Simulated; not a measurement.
# PdHgCl6Rb2, PBE: a self-consistent calculation at fixed positions

Program: an electronic-structure code (development build), plane waves with its own PAW datasets. The cell is a known structure type with other elements put in, at an estimated volume. It was generated, and needn't be a real material.

## Input

Lengths are in Å, energies in eV and positions fractional. Keys for the starting density, mixing and convergence are left out.

```yaml
crystal:
  lattice:
    - [0.0, 7.459193, 0.0]
    - [7.459193, 0.0, 0.0]
    - [3.729596, 3.729596, -5.456893]
  atoms:
    - { symbol: Pd, position: [0.0, 0.0, 0.0] }
    - { symbol: Hg, position: [0.5, 0.5, 0.0] }
    - { symbol: Cl, position: [0.288, 0.288, 0.424] }
    - { symbol: Cl, position: [0.712, 0.712, 0.576] }
    - { symbol: Rb, position: [0.75, 0.25, 0.5] }
    - { symbol: Rb, position: [0.25, 0.75, 0.5] }
    - { symbol: Cl, position: [0.218, 0.218, 0.0] }
    - { symbol: Cl, position: [0.218, 0.782, 0.0] }
    - { symbol: Cl, position: [0.782, 0.782, 0.0] }
    - { symbol: Cl, position: [0.782, 0.218, 0.0] }
kpoints:
  mp_grid: { grid: [3, 3, 4], shift: [0.0, 0.0, 0.5] }
magnetization:
  spin_polarized: false
scf:
  occupations: { method: fermi_dirac, width: 0.1213 }
  lower_state_search: "off"
hamiltonian:
  pseudopotentials: { kind: paw }
  xc: pbe
basis:
  ecutwfc: 420
```

## Result

- Free energy: -33809.3715 eV per cell, -3380.9372 eV per atom (its zero depends on the PAW datasets)
- Energy extrapolated to zero smearing: -33809.3696 eV per cell
- Valence electrons: 98
- k-points at the start of the run: 12
- Spin: not polarised

Electrons near each atom are the smooth valence density's integral over a sphere (radii in Å: Pd 1.40, Hg 1.40, Cl 1.28, Rb 1.40). The spheres may overlap, only waves up to 11 Å⁻¹ are summed, and the values aren't ionic charges.

| Atom | Electrons |
|---|---|
| Pd 1 | 17.42 |
| Hg 2 | 18.60 |
| Cl 3 | 6.23 |
| Cl 4 | 6.23 |
| Rb 5 | 7.42 |
| Rb 6 | 7.42 |
| Cl 7 | 6.25 |
| Cl 8 | 6.25 |
| Cl 9 | 6.25 |
| Cl 10 | 6.25 |

Long-wave Fourier components of the smooth valence density, as its integral over the cell times exp(-iG·r), in electrons:

| h k l | d, Å | Re | Im |
|---|---|---|---|
| 0 1 0 | 6.158 | 0.45 | 0.00 |
| 0 1 1 | 6.158 | 0.45 | 0.00 |
| 1 0 0 | 6.158 | 0.45 | 0.00 |
| 1 0 1 | 6.158 | 0.45 | 0.00 |
| 0 0 1 | 5.457 | 31.8 | 0.00 |
| 1 1 1 | 5.274 | 31.0 | 0.00 |
| 1 -1 0 | 5.274 | 31.0 | 0.00 |
| 1 1 0 | 3.792 | 31.1 | 0.00 |
| 1 1 2 | 3.792 | 31.1 | 0.00 |
| 1 -1 1 | 3.792 | 31.1 | 0.00 |
| 1 -1 -1 | 3.792 | 31.1 | 0.00 |
| 0 2 1 | 3.730 | 30.5 | 0.00 |
| 2 0 1 | 3.730 | 30.5 | 0.00 |
| 0 1 2 | 3.270 | 7.33 | 0.00 |

This state isn't known to be the ground state.
